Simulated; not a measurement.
# Hg8O4I4, r2SCAN: a self-consistent calculation at fixed positions

Program: an electronic-structure code (development build), plane waves with its own PAW datasets. The cell is a crystal's, with a point defect. It was generated, and needn't be a real material.

## Input

Lengths are in Å, energies in eV and positions fractional. Keys for the starting density, mixing and convergence are left out.

```yaml
crystal:
  lattice:
    - [0.035313, 6.861528, 0.02926]
    - [8.645816, -3.386242, -0.059247]
    - [1.360695, -0.02069, -6.471879]
  atoms:
    - { symbol: Hg, position: [0.740877, 0.839338, 0.73969] }
    - { symbol: Hg, position: [0.883188, 0.144223, 0.730499] }
    - { symbol: Hg, position: [0.229893, 0.145288, 0.244958] }
    - { symbol: Hg, position: [0.118968, 0.852206, 0.284811] }
    - { symbol: Hg, position: [0.311588, 0.473781, 0.80082] }
    - { symbol: Hg, position: [0.854751, 0.502717, 0.687904] }
    - { symbol: Hg, position: [0.654755, 0.509957, 0.215894] }
    - { symbol: Hg, position: [0.131459, 0.467686, 0.291672] }
    - { symbol: O, position: [0.424571, 0.222951, 0.708037] }
    - { symbol: I, position: [0.247421, 0.789222, 0.805394] }
    - { symbol: I, position: [0.563869, 0.759383, 0.378897] }
    - { symbol: I, position: [0.801044, 0.238283, 0.157959] }
    - { symbol: I, position: [0.654413, 0.589815, 0.826312] }
    - { symbol: O, position: [0.05691, 0.41878, 0.67678] }
    - { symbol: O, position: [0.305888, 0.399491, 0.161687] }
    - { symbol: O, position: [0.976134, 0.626639, 0.334692] }
kpoints:
  mp_grid: { grid: [3, 2, 3], shift: [0.0, 0.0, 0.0] }
magnetization:
  spin_polarized: false
scf:
  occupations: { method: fermi_dirac }
  lower_state_search: "off"
hamiltonian:
  pseudopotentials: { kind: paw }
  xc: r2scan
basis:
  ecutwfc: 500
```

## Result

- Free energy: -142986.6643 eV per cell, -8936.6665 eV per atom (its zero depends on the PAW datasets)
- Energy extrapolated to zero smearing: -142986.6328 eV per cell
- Valence electrons: 252
- k-points at the start of the run: 10
- Spin: not polarised

Electrons near each atom are the smooth valence density's integral over a sphere (radii in Å: Hg 1.40, O 0.95, I 1.40). The spheres may overlap, only waves up to 11 Å⁻¹ are summed, and the values aren't ionic charges.

| Atom | Electrons |
|---|---|
| Hg 1 | 19.12 |
| Hg 2 | 18.50 |
| Hg 3 | 18.59 |
| Hg 4 | 18.82 |
| Hg 5 | 19.23 |
| Hg 6 | 19.47 |
| Hg 7 | 18.63 |
| Hg 8 | 19.00 |
| O 9 | 5.30 |
| I 10 | 15.12 |
| I 11 | 15.18 |
| I 12 | 15.14 |
| I 13 | 16.62 |
| O 14 | 5.93 |
| O 15 | 5.79 |
| O 16 | 5.71 |

Long-wave Fourier components of the smooth valence density, as the integral over the cell of the density times exp(-iG·r), in electrons:

| h k l | d, Å | Re | Im |
|---|---|---|---|
| 0 1 0 | 8.469 | -49.7 | 11.6 |
| 0 0 1 | 6.465 | -3.27 | 4.40 |
| 1 0 0 | 6.386 | 20.1 | 7.10 |
| 1 -1 0 | 6.333 | 16.9 | 10.6 |
| 0 1 1 | 5.757 | -19.5 | -18.6 |
| 1 -1 -1 | 4.734 | 35.1 | -3.58 |
| 1 0 1 | 4.715 | -42.9 | -7.83 |
| 0 1 -1 | 4.684 | 8.93 | -8.26 |
| 1 0 -1 | 4.389 | 20.3 | 3.71 |
| 1 1 0 | 4.385 | 1.06 | -23.6 |
| 1 -1 1 | 4.340 | -20.8 | -2.43 |
| 1 -2 0 | 4.334 | -15.7 | -6.43 |
| 0 2 0 | 4.234 | 9.01 | 3.83 |
| 0 2 1 | 3.944 | 3.66 | 2.42 |

This state isn't known to be the ground state.
